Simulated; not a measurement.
# Sn2Ru2As2O2, r2SCAN0: a self-consistent calculation at fixed positions

Program: an electronic-structure code (development build), plane waves with its own PAW datasets. The cell is a known structure type with other elements put in, at an estimated volume. It was generated, and needn't be a real material.

## Input

Lengths are in Å, energies in eV and positions fractional. Keys for the starting density, mixing and convergence are left out.

```yaml
crystal:
  lattice:
    - [3.99712485, 0.0, 0.0]
    - [0.0, 3.99712485, 0.0]
    - [0.0, 0.0, 8.01432801]
  atoms:
    - { symbol: Sn, position: [0.25, 0.25, 0.13338] }
    - { symbol: Sn, position: [0.75, 0.75, 0.86662] }
    - { symbol: Ru, position: [0.75, 0.25, 0.5] }
    - { symbol: Ru, position: [0.25, 0.75, 0.5] }
    - { symbol: As, position: [0.25, 0.25, 0.6664] }
    - { symbol: As, position: [0.75, 0.75, 0.3336] }
    - { symbol: O, position: [0.75, 0.25, 0.0] }
    - { symbol: O, position: [0.25, 0.75, 0.0] }
kpoints:
  mp_grid: { grid: [3, 3, 2], shift: [0, 0, 0] }
magnetization:
  spin_polarized: false
scf:
  occupations: { method: methfessel_paxton, width: 0.0103 }
hamiltonian:
  pseudopotentials: { kind: paw }
  xc: r2scan0
basis:
  ecutwfc: 500
```

## Result

The hybrid ran on the mesh above. Its free energy and density were then corrected to a 5×5×3 mesh, by adding the change that an r2SCAN run showed between the two meshes.

- Free energy: -34717.4873 eV per cell, -4339.6859 eV per atom (its zero depends on the PAW datasets)
- Valence electrons: 102
- k-points at the start of the run: 6
- Spin: not polarised

Electrons near each atom are the smooth valence density's integral over a sphere (radii in Å: Sn 1.40, Ru 1.40, As 1.40, O 0.95). The spheres may overlap, only waves up to 11 Å⁻¹ are summed, and the values aren't ionic charges.

| Atom | Electrons |
|---|---|
| Sn 1 | 12.07 |
| Sn 2 | 12.07 |
| Ru 3 | 15.52 |
| Ru 4 | 15.52 |
| As 5 | 14.54 |
| As 6 | 14.54 |
| O 7 | 5.70 |
| O 8 | 5.70 |

Long-wave Fourier components of the smooth valence density, as its integral over the cell times exp(-iG·r), in electrons:

| h k l | d, Å | Re | Im |
|---|---|---|---|
| 0 0 1 | 8.014 | -15.2 | 0.00 |
| 0 0 2 | 4.007 | 20.2 | 0.00 |
| 0 1 1 | 3.577 | 5.50 | 0.00 |
| 0 1 -1 | 3.577 | -5.50 | 0.00 |
| 1 0 1 | 3.577 | 5.50 | 0.00 |
| 1 0 -1 | 3.577 | -5.50 | 0.00 |
| 0 1 2 | 2.830 | -32.0 | 0.00 |
| 0 1 -2 | 2.830 | 32.0 | 0.00 |
| 1 0 2 | 2.830 | -32.0 | 0.00 |
| 1 0 -2 | 2.830 | 32.0 | 0.00 |
| 1 1 0 | 2.826 | -7.68 | 0.00 |
| 1 -1 0 | 2.826 | 7.68 | 0.00 |
| 0 0 3 | 2.671 | -2.31 | 0.00 |
| 1 1 1 | 2.666 | -9.34 | 0.00 |

This state isn't known to be the ground state.
